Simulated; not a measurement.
# NiGa8N9, r2SCAN: a self-consistent calculation at fixed positions

Program: an electronic-structure code (development build), plane waves with its own PAW datasets. The cell is a slab in vacuum. It was generated, and needn't be a real material.

## Input

Lengths are in Å, energies in eV and positions fractional. Keys for the starting density, mixing and convergence are left out.

```yaml
crystal:
  lattice:
    - [9.78197533, 0.0, 0.0]
    - [-4.89098767, 8.47143914, 0.0]
    - [0.0, 0.0, 12.0]
  atoms:
    - { symbol: Ni, position: [0.0, 0.0, 0.5], spin: 3.0 }
    - { symbol: Ga, position: [0.0, 0.333333333, 0.5] }
    - { symbol: Ga, position: [0.0, 0.666666667, 0.5] }
    - { symbol: Ga, position: [0.333333333, 0.0, 0.5] }
    - { symbol: Ga, position: [0.333333333, 0.333333333, 0.5] }
    - { symbol: Ga, position: [0.333333333, 0.666666667, 0.5] }
    - { symbol: Ga, position: [0.666666667, 0.0, 0.5] }
    - { symbol: Ga, position: [0.666666667, 0.333333333, 0.5] }
    - { symbol: Ga, position: [0.666666667, 0.666666667, 0.5] }
    - { symbol: "N", position: [0.110699375, 0.22139875, 0.5] }
    - { symbol: "N", position: [0.111111111, 0.555555556, 0.5] }
    - { symbol: "N", position: [0.110699375, 0.889300625, 0.5] }
    - { symbol: "N", position: [0.444444444, 0.222222222, 0.5] }
    - { symbol: "N", position: [0.444444444, 0.555555556, 0.5] }
    - { symbol: "N", position: [0.444444444, 0.888888889, 0.5] }
    - { symbol: "N", position: [0.777777778, 0.222222222, 0.5] }
    - { symbol: "N", position: [0.777777778, 0.555555556, 0.5] }
    - { symbol: "N", position: [0.77860125, 0.889300625, 0.5] }
kpoints:
  mp_grid: { grid: [2, 2, 1], shift: [0.0, 0.0, 0.0] }
magnetization:
  spin_polarized: true
scf:
  occupations: { method: fermi_dirac }
hamiltonian:
  pseudopotentials: { kind: paw }
  xc: r2scan
basis:
  ecutwfc: 500
```

## Result

- Free energy: -39630.2772 eV per cell, -2201.6821 eV per atom (its zero depends on the PAW datasets)
- Energy extrapolated to zero smearing: -39630.2401 eV per cell
- Valence electrons: 167
- k-points at the start of the run: 4 (the crystal's symmetry wasn't imposed)
- Spin: collinear
- Total spin moment of the cell: about 3.0 μB

Electrons near each atom are the smooth valence density's integral over a sphere (radii in Å: Ni 1.38, Ga 1.40, N 1.02). The spheres may overlap, only waves up to 11 Å⁻¹ are summed, and the values aren't ionic charges. The spin moments are the program's own, from other spheres that don't overlap.

| Atom | Electrons | Spin moment, μB |
|---|---|---|
| Ni 1 | 17.91 | 1.68 |
| Ga 2 | 12.71 | 0.01 |
| Ga 3 | 12.71 | 0.01 |
| Ga 4 | 12.71 | 0.01 |
| Ga 5 | 12.71 | 0.01 |
| Ga 6 | 12.72 | 0.00 |
| Ga 7 | 12.71 | 0.01 |
| Ga 8 | 12.72 | 0.00 |
| Ga 9 | 12.71 | 0.01 |
| N 10 | 4.92 | 0.23 |
| N 11 | 4.96 | 0.04 |
| N 12 | 4.91 | 0.30 |
| N 13 | 4.97 | 0.00 |
| N 14 | 4.96 | 0.04 |
| N 15 | 4.97 | 0.04 |
| N 16 | 4.97 | 0.01 |
| N 17 | 4.97 | 0.00 |
| N 18 | 4.92 | 0.23 |

Long-wave Fourier components of the smooth valence density, as its integral over the cell times exp(-iG·r), in electrons:

| h k l | d, Å | Re | Im |
|---|---|---|---|
| 0 0 1 | 12.000 | -163 | 0.00 |
| 0 1 0 | 8.471 | 5.08 | -0.05 |
| 1 -1 0 | 8.471 | 5.11 | 0.02 |
| 1 0 0 | 8.471 | 5.08 | 0.05 |
| 0 1 1 | 6.921 | -5.02 | 0.04 |
| 0 1 -1 | 6.921 | -5.02 | 0.04 |
| 1 -1 1 | 6.921 | -5.04 | -0.01 |
| 1 -1 -1 | 6.921 | -5.04 | -0.01 |
| 1 0 1 | 6.921 | -5.02 | -0.04 |
| 1 0 -1 | 6.921 | -5.02 | -0.04 |
| 0 0 2 | 6.000 | 151 | 0.00 |
| 0 1 2 | 4.896 | 4.84 | -0.02 |
| 0 1 -2 | 4.896 | 4.84 | -0.02 |
| 1 -1 2 | 4.896 | 4.84 | -0.02 |

This state isn't known to be the ground state.
